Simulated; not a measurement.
# I6Si2, r2SCAN: a self-consistent calculation at fixed positions

Program: an electronic-structure code (development build), plane waves with its own PAW datasets. The cell is strained, with displaced atoms. It was generated, and needn't be a real material.

## Input

Lengths are in Å, energies in eV and positions fractional. Keys for the starting density, mixing and convergence are left out.

```yaml
crystal:
  lattice:
    - [6.884529, -0.000225, -0.000178]
    - [-3.442459, 5.957126, -0.004846]
    - [-3.442513, 1.979896, 7.113688]
  atoms:
    - { symbol: I, position: [0.715247, 0.845416, 0.240492] }
    - { symbol: I, position: [0.112106, 0.608707, 0.253116] }
    - { symbol: I, position: [0.399186, 0.210877, 0.243902] }
    - { symbol: I, position: [0.268261, 0.083147, 0.74758] }
    - { symbol: I, position: [0.886808, 0.408901, 0.712196] }
    - { symbol: I, position: [0.607105, 0.780624, 0.708538] }
    - { symbol: Si, position: [0.08286, 0.965135, 0.187992] }
    - { symbol: Si, position: [0.935069, 0.03641, 0.779434] }
kpoints:
  mp_grid: { grid: [3, 3, 3], shift: [0.0, 0.0, 0.5] }
magnetization:
  spin_polarized: false
scf:
  occupations: { method: fermi_dirac }
  lower_state_search: "off"
hamiltonian:
  pseudopotentials: { kind: paw }
  xc: r2scan
basis:
  ecutwfc: 500
```

## Result

- Free energy: -46444.1090 eV per cell, -5805.5136 eV per atom (its zero depends on the PAW datasets)
- Energy extrapolated to zero smearing: -46444.1090 eV per cell
- Valence electrons: 110
- k-points at the start of the run: 14
- Spin: not polarised

Electrons near each atom are the smooth valence density's integral over a sphere (radii in Å: I 1.40, Si 1.40). The spheres may overlap, only waves up to 11 Å⁻¹ are summed, and the values aren't ionic charges.

| Atom | Electrons |
|---|---|
| I 1 | 15.16 |
| I 2 | 15.20 |
| I 3 | 15.46 |
| I 4 | 15.22 |
| I 5 | 15.12 |
| I 6 | 15.38 |
| Si 7 | 4.23 |
| Si 8 | 4.01 |

Long-wave Fourier components of the smooth valence density, as its integral over the cell times exp(-iG·r), in electrons:

| h k l | d, Å | Re | Im |
|---|---|---|---|
| 0 0 1 | 7.115 | -4.70 | -0.71 |
| 0 1 0 | 5.740 | 8.87 | 6.18 |
| 1 -1 -1 | 5.740 | 6.79 | -0.56 |
| 1 0 0 | 5.740 | -0.69 | 0.06 |
| 1 -1 0 | 5.206 | 2.82 | -5.00 |
| 1 0 -1 | 5.206 | 10.1 | -5.83 |
| 0 1 1 | 5.198 | 13.3 | 1.41 |
| 0 1 -1 | 3.978 | -4.27 | -3.94 |
| 1 -1 -2 | 3.974 | -5.02 | 5.01 |
| 1 0 1 | 3.974 | -7.20 | -1.56 |
| 0 0 2 | 3.558 | -68.2 | -13.6 |
| 1 0 -2 | 3.472 | -4.70 | 0.08 |
| 1 -1 1 | 3.472 | 1.23 | -4.01 |
| 0 1 2 | 3.467 | -2.91 | -2.77 |

This state isn't known to be the ground state.
